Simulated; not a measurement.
# Cl8Ir2, PBEsol: a self-consistent calculation at fixed positions

Program: an electronic-structure code (development build), plane waves with its own PAW datasets. The cell is a known structure type with other elements put in, at an estimated volume. It was generated, and needn't be a real material.

## Input

Lengths are in Å, energies in eV and positions fractional. Keys for the starting density, mixing and convergence are left out.

```yaml
crystal:
  lattice:
    - [-4.08813, 4.08813, 3.650865]
    - [4.08813, -4.08813, 3.650865]
    - [4.08813, 4.08813, -3.650865]
  atoms:
    - { symbol: Cl, position: [0.352, 0.795, 0.557] }
    - { symbol: Cl, position: [0.795, 0.738, 0.443] }
    - { symbol: Cl, position: [0.738, 0.795, 0.943] }
    - { symbol: Cl, position: [0.795, 0.352, 0.057] }
    - { symbol: Cl, position: [0.648, 0.205, 0.443] }
    - { symbol: Cl, position: [0.205, 0.648, 0.943] }
    - { symbol: Cl, position: [0.262, 0.205, 0.057] }
    - { symbol: Cl, position: [0.205, 0.262, 0.557] }
    - { symbol: Ir, position: [0.125, 0.875, 0.25] }
    - { symbol: Ir, position: [0.875, 0.125, 0.75] }
kpoints:
  mp_grid: { grid: [4, 4, 3], shift: [0.0, 0.0, 0.0] }
magnetization:
  spin_polarized: false
scf:
  occupations: { method: fermi_dirac }
  lower_state_search: "off"
hamiltonian:
  pseudopotentials: { kind: paw }
  xc: pbesol
basis:
  ecutwfc: 420
```

## Result

- Free energy: -32082.0404 eV per cell, -3208.2040 eV per atom (its zero depends on the PAW datasets)
- Energy extrapolated to zero smearing: -32081.8671 eV per cell
- Valence electrons: 90
- k-points at the start of the run: 17
- Spin: not polarised

Electrons near each atom are the smooth valence density's integral over a sphere (radii in Å: Cl 1.28, Ir 1.40). The spheres may overlap, only waves up to 11 Å⁻¹ are summed, and the values aren't ionic charges.

| Atom | Electrons |
|---|---|
| Cl 1 | 6.01 |
| Cl 2 | 6.01 |
| Cl 3 | 6.01 |
| Cl 4 | 6.01 |
| Cl 5 | 6.01 |
| Cl 6 | 6.01 |
| Cl 7 | 6.01 |
| Cl 8 | 6.01 |
| Ir 9 | 15.30 |
| Ir 10 | 15.30 |

Long-wave Fourier components of the smooth valence density, as its integral over the cell times exp(-iG·r), in electrons:

| h k l | d, Å | Re | Im |
|---|---|---|---|
| 0 1 0 | 5.446 | 18.6 | 0.00 |
| 0 1 -1 | 5.446 | -18.6 | 0.00 |
| 1 0 0 | 5.446 | 18.6 | 0.00 |
| 1 0 -1 | 5.446 | 18.6 | 0.00 |
| 1 -1 1 | 4.088 | -28.8 | 0.00 |
| 1 -1 -1 | 4.088 | 28.8 | 0.00 |
| 0 1 1 | 3.269 | 6.59 | 0.00 |
| 0 1 -2 | 3.269 | -6.59 | 0.00 |
| 1 0 1 | 3.269 | -6.59 | 0.00 |
| 1 0 -2 | 3.269 | -6.59 | 0.00 |
| 1 -2 0 | 3.269 | -6.59 | 0.00 |
| 1 -2 1 | 3.269 | -6.59 | 0.00 |
| 2 -1 0 | 3.269 | -6.59 | 0.00 |
| 2 -1 -1 | 3.269 | 6.59 | 0.00 |

This state isn't known to be the ground state.
